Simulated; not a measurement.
# F4Se4Hg6, a composed functional: a self-consistent calculation at fixed positions

Program: an electronic-structure code (development build), plane waves with its own PAW datasets. The cell is a known structure type with other elements put in, at an estimated volume. It was generated, and needn't be a real material.

## Input

Lengths are in Å, energies in eV and positions fractional. Keys for the starting density, mixing and convergence are left out.

```yaml
crystal:
  lattice:
    - [-4.126083, 4.126083, 4.126083]
    - [4.126083, -4.126083, 4.126083]
    - [4.126083, 4.126083, -4.126083]
  atoms:
    - { symbol: F, position: [0.08, 0.08, 0.08] }
    - { symbol: F, position: [0.5, 0.0, 0.42] }
    - { symbol: F, position: [0.42, 0.5, 0.0] }
    - { symbol: F, position: [0.0, 0.42, 0.5] }
    - { symbol: Se, position: [0.576, 0.576, 0.576] }
    - { symbol: Se, position: [0.5, 0.0, 0.924] }
    - { symbol: Se, position: [0.924, 0.5, 0.0] }
    - { symbol: Se, position: [0.0, 0.924, 0.5] }
    - { symbol: Hg, position: [0.25, 0.578, 0.328] }
    - { symbol: Hg, position: [0.75, 0.922, 0.172] }
    - { symbol: Hg, position: [0.328, 0.25, 0.578] }
    - { symbol: Hg, position: [0.172, 0.75, 0.922] }
    - { symbol: Hg, position: [0.578, 0.328, 0.25] }
    - { symbol: Hg, position: [0.922, 0.172, 0.75] }
kpoints:
  mp_grid: { grid: [3, 3, 3], shift: [0.5, 0.5, 0.5] }
magnetization:
  spin_polarized: false
scf:
  occupations: { method: fermi_dirac }
  lower_state_search: "off"
hamiltonian:
  pseudopotentials: { kind: paw }
  xc:
    exchange: { pbe: { weight: 1.0, kappa: 0.573, mu: 0.1311 } }
    correlation: pbesol
basis:
  ecutwfc: 420
```

## Result

- Free energy: -106969.9778 eV per cell, -7640.7127 eV per atom (its zero depends on the PAW datasets)
- Energy extrapolated to zero smearing: -106969.9778 eV per cell
- Valence electrons: 212
- k-points at the start of the run: 4
- Spin: not polarised

Electrons near each atom are the smooth valence density's integral over a sphere (radii in Å: F 0.96, Se 1.40, Hg 1.40). The spheres may overlap, only waves up to 11 Å⁻¹ are summed, and the values aren't ionic charges.

| Atom | Electrons |
|---|---|
| F 1 | 6.60 |
| F 2 | 6.60 |
| F 3 | 6.60 |
| F 4 | 6.60 |
| Se 5 | 15.25 |
| Se 6 | 15.25 |
| Se 7 | 15.25 |
| Se 8 | 15.25 |
| Hg 9 | 18.63 |
| Hg 10 | 18.63 |
| Hg 11 | 18.63 |
| Hg 12 | 18.63 |
| Hg 13 | 18.63 |
| Hg 14 | 18.63 |

Long-wave Fourier components of the smooth valence density, as its integral over the cell times exp(-iG·r), in electrons:

| h k l | d, Å | Re | Im |
|---|---|---|---|
| 0 0 1 | 5.835 | 0.00 | -7.72 |
| 0 1 0 | 5.835 | 0.00 | -7.72 |
| 0 1 -1 | 5.835 | 0.00 | 7.72 |
| 1 0 0 | 5.835 | 0.00 | -7.72 |
| 1 0 -1 | 5.835 | 0.00 | -7.72 |
| 1 -1 0 | 5.835 | 0.00 | 7.72 |
| 1 1 -1 | 4.126 | -40.4 | 0.00 |
| 1 -1 1 | 4.126 | -40.4 | 0.00 |
| 1 -1 -1 | 4.126 | -40.4 | 0.00 |
| 0 1 1 | 3.369 | 14.9 | 22.4 |
| 0 1 -2 | 3.369 | 14.9 | 22.4 |
| 0 2 -1 | 3.369 | -14.9 | 22.4 |
| 1 0 1 | 3.369 | 14.9 | 22.4 |
| 1 0 -2 | 3.369 | -14.9 | -22.4 |

This state isn't known to be the ground state.
